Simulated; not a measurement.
# Sr2TiF2Cl2, a composed functional: a self-consistent calculation at fixed positions

Program: an electronic-structure code (development build), plane waves with its own PAW datasets. The cell is a known structure type with other elements put in, at an estimated volume. It was generated, and needn't be a real material.

## Input

Lengths are in Å, energies in eV and positions fractional. Keys for the starting density, mixing and convergence are left out.

```yaml
crystal:
  lattice:
    - [0.0, 3.9925928, 0.0]
    - [3.9925928, 0.0, 0.0]
    - [1.99629689, 1.99629689, -7.84356217]
  atoms:
    - { symbol: Sr, position: [0.3922, 0.3922, 0.2156] }
    - { symbol: Sr, position: [0.6078, 0.6078, 0.7844] }
    - { symbol: Ti, position: [0.0, 0.0, 0.0] }
    - { symbol: F, position: [0.5, 0.0, 0.0] }
    - { symbol: F, position: [0.0, 0.5, 0.0] }
    - { symbol: Cl, position: [0.1832, 0.1832, 0.6336] }
    - { symbol: Cl, position: [0.8168, 0.8168, 0.3664] }
kpoints:
  mp_grid: { grid: [5, 5, 3], shift: [0.0, 0.0, 0.0] }
magnetization:
  spin_polarized: false
scf:
  occupations: { method: fermi_dirac }
  lower_state_search: "off"
hamiltonian:
  pseudopotentials: { kind: paw }
  xc: { exchange: rpw86, correlation: pbe }
basis:
  ecutwfc: 420
```

## Result

- Free energy: -13511.4018 eV per cell, -1930.2003 eV per atom (its zero depends on the PAW datasets)
- Energy extrapolated to zero smearing: -13511.2972 eV per cell
- Valence electrons: 60
- k-points at the start of the run: 24
- Spin: not polarised

Electrons near each atom are the smooth valence density's integral over a sphere (radii in Å: Sr 1.40, Ti 1.40, F 0.96, Cl 1.28). The spheres may overlap, only waves up to 11 Å⁻¹ are summed, and the values aren't ionic charges.

| Atom | Electrons |
|---|---|
| Sr 1 | 8.16 |
| Sr 2 | 8.16 |
| Ti 3 | 11.67 |
| F 4 | 6.80 |
| F 5 | 6.80 |
| Cl 6 | 6.26 |
| Cl 7 | 6.26 |

Long-wave Fourier components of the smooth valence density, as its integral over the cell times exp(-iG·r), in electrons:

| h k l | d, Å | Re | Im |
|---|---|---|---|
| 0 0 1 | 7.844 | 19.7 | 0.00 |
| 0 0 2 | 3.922 | 8.84 | 0.00 |
| 0 1 0 | 3.869 | 3.37 | 0.00 |
| 0 1 1 | 3.869 | 3.37 | 0.00 |
| 1 0 0 | 3.869 | 3.37 | 0.00 |
| 1 0 1 | 3.869 | 3.37 | 0.00 |
| 0 1 -1 | 3.173 | 4.91 | 0.00 |
| 1 0 -1 | 3.173 | 4.91 | 0.00 |
| 0 1 2 | 3.173 | 4.91 | 0.00 |
| 1 0 2 | 3.173 | 4.91 | 0.00 |
| 1 1 1 | 2.823 | 11.7 | 0.00 |
| 1 -1 0 | 2.823 | 11.7 | 0.00 |
| 1 1 0 | 2.656 | -5.49 | 0.00 |
| 1 1 2 | 2.656 | -5.49 | 0.00 |

This state isn't known to be the ground state.
